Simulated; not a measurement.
# BaB2O5Na, PBE: a self-consistent calculation at fixed positions

Program: an electronic-structure code (development build), plane waves with its own PAW datasets. The cell is a known structure type with other elements put in, then strained and with its atoms displaced. It was generated, and needn't be a real material.

## Input

Lengths are in Å, energies in eV and positions fractional. Keys for the starting density, mixing and convergence are left out.

```yaml
crystal:
  lattice:
    - [3.435329, 4.876249, 0.035497]
    - [3.191502, -4.70372, -0.142289]
    - [0.499037, -0.065289, -4.023374]
  atoms:
    - { symbol: Ba, position: [0.997766, 0.003076, 3.1e-05] }
    - { symbol: B, position: [0.491057, 0.873178, 0.600196] }
    - { symbol: B, position: [0.133684, 0.504023, 0.403609] }
    - { symbol: O, position: [0.241995, 0.763038, 0.495283] }
    - { symbol: O, position: [0.544468, 0.089484, 0.752831] }
    - { symbol: O, position: [0.913369, 0.45567, 0.250053] }
    - { symbol: O, position: [0.669455, 0.762626, 0.532987] }
    - { symbol: O, position: [0.235898, 0.33135, 0.453475] }
    - { symbol: Na, position: [0.587714, 0.410841, 0.514991] }
kpoints:
  mp_grid: { grid: [3, 4, 5], shift: [0.5, 0.5, 0.0] }
magnetization:
  spin_polarized: false
scf:
  occupations: { method: fermi_dirac }
  lower_state_search: "off"
hamiltonian:
  pseudopotentials: { kind: paw }
  xc: pbe
basis:
  ecutwfc: 420
```

## Result

- Free energy: -10591.5270 eV per cell, -1176.8363 eV per atom (its zero depends on the PAW datasets)
- Energy extrapolated to zero smearing: -10591.4318 eV per cell
- Valence electrons: 55
- k-points at the start of the run: 30
- Spin: not polarised

Electrons near each atom are the smooth valence density's integral over a sphere (radii in Å: Ba 1.40, B 1.15, O 0.95, Na 1.40). The spheres may overlap, only waves up to 11 Å⁻¹ are summed, and the values aren't ionic charges.

| Atom | Electrons |
|---|---|
| Ba 1 | 7.32 |
| B 2 | 4.62 |
| B 3 | 4.95 |
| O 4 | 5.86 |
| O 5 | 5.77 |
| O 6 | 5.70 |
| O 7 | 5.76 |
| O 8 | 5.87 |
| Na 9 | 9.40 |

Long-wave Fourier components of the smooth valence density, as its integral over the cell times exp(-iG·r), in electrons:

| h k l | d, Å | Re | Im |
|---|---|---|---|
| 1 0 0 | 5.555 | -3.16 | 0.80 |
| 0 1 0 | 5.271 | -3.14 | -1.11 |
| 1 -1 0 | 4.782 | 0.00 | -1.60 |
| 0 0 1 | 4.013 | -20.1 | 0.13 |
| 0 1 1 | 3.422 | 11.1 | 7.65 |
| 1 0 1 | 3.413 | 10.0 | -8.72 |
| 1 1 0 | 3.278 | -1.21 | -0.05 |
| 1 -1 -1 | 3.135 | -1.84 | 0.27 |
| 1 0 -1 | 3.113 | 13.3 | 13.2 |
| 1 -1 1 | 3.017 | -0.25 | 0.50 |
| 0 1 -1 | 3.004 | 11.8 | -11.9 |
| 2 -1 0 | 2.933 | 4.32 | 6.88 |
| 1 -2 0 | 2.806 | 3.66 | 6.32 |
| 2 0 0 | 2.777 | 1.58 | -9.97 |

This state isn't known to be the ground state.
